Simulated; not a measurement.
# Sb2Cd2Br2S4, r2SCAN: a self-consistent calculation at fixed positions

Program: an electronic-structure code (development build), plane waves with its own PAW datasets. The cell is disordered. It was generated, and needn't be a real material.

## Input

Lengths are in Å, energies in eV and positions fractional. Keys for the starting density, mixing and convergence are left out.

```yaml
crystal:
  lattice:
    - [6.895411, 1.626299, -0.137946]
    - [-0.477434, 7.234222, -0.758032]
    - [-2.382548, 0.800172, 5.452469]
  atoms:
    - { symbol: Sb, position: [0.180768, 0.725411, 0.611827] }
    - { symbol: Sb, position: [0.36855, 0.384099, 0.362114] }
    - { symbol: Cd, position: [0.815066, 0.48466, 0.349408] }
    - { symbol: Cd, position: [0.401101, 0.841823, 0.165388] }
    - { symbol: Br, position: [0.013824, 0.175419, 0.074411] }
    - { symbol: Br, position: [0.534102, 0.97258, 0.690396] }
    - { symbol: S, position: [0.999022, 0.692492, 0.039855] }
    - { symbol: S, position: [0.222178, 0.276225, 0.762101] }
    - { symbol: S, position: [0.644421, 0.561226, 0.775028] }
    - { symbol: S, position: [0.623675, 0.160186, 0.120575] }
kpoints:
  mp_grid: { grid: [3, 3, 3], shift: [0.0, 0.0, 0.5] }
magnetization:
  spin_polarized: false
scf:
  occupations: { method: cold, width: 0.0344 }
  lower_state_search: "off"
hamiltonian:
  pseudopotentials: { kind: paw }
  xc: r2scan
basis:
  ecutwfc: 500
```

## Result

- Free energy: -38739.2140 eV per cell, -3873.9214 eV per atom (its zero depends on the PAW datasets)
- Energy extrapolated to zero smearing: -38739.2139 eV per cell
- Valence electrons: 108
- k-points at the start of the run: 14
- Spin: not polarised

Electrons near each atom are the smooth valence density's integral over a sphere (radii in Å: Sb 1.40, Cd 1.40, Br 1.40, S 1.32). The spheres may overlap, only waves up to 11 Å⁻¹ are summed, and the values aren't ionic charges.

| Atom | Electrons |
|---|---|
| Sb 1 | 12.69 |
| Sb 2 | 12.69 |
| Cd 3 | 18.45 |
| Cd 4 | 18.45 |
| Br 5 | 5.96 |
| Br 6 | 5.98 |
| S 7 | 4.98 |
| S 8 | 4.94 |
| S 9 | 4.96 |
| S 10 | 4.96 |

Long-wave Fourier components of the smooth valence density, as the integral over the cell of the density times exp(-iG·r), in electrons:

| h k l | d, Å | Re | Im |
|---|---|---|---|
| 0 1 0 | 7.120 | -16.3 | 10.8 |
| 1 0 0 | 6.434 | -11.4 | -11.8 |
| 0 0 1 | 5.517 | -6.79 | -23.0 |
| 1 1 0 | 5.351 | -1.54 | -15.0 |
| 1 0 -1 | 5.343 | -7.76 | -6.36 |
| 0 1 1 | 4.684 | 16.7 | 9.91 |
| 1 1 -1 | 4.352 | 14.9 | -10.1 |
| 1 -1 0 | 4.351 | -22.4 | -9.88 |
| 1 -1 -1 | 4.199 | 2.61 | 1.97 |
| 0 1 -1 | 4.097 | 23.3 | -6.76 |
| 0 2 0 | 3.560 | -2.97 | 15.1 |
| 1 0 1 | 3.558 | 2.75 | 8.24 |
| 1 1 1 | 3.476 | -17.0 | -6.18 |
| 1 2 0 | 3.427 | 10.9 | 8.64 |

This state isn't known to be the ground state.
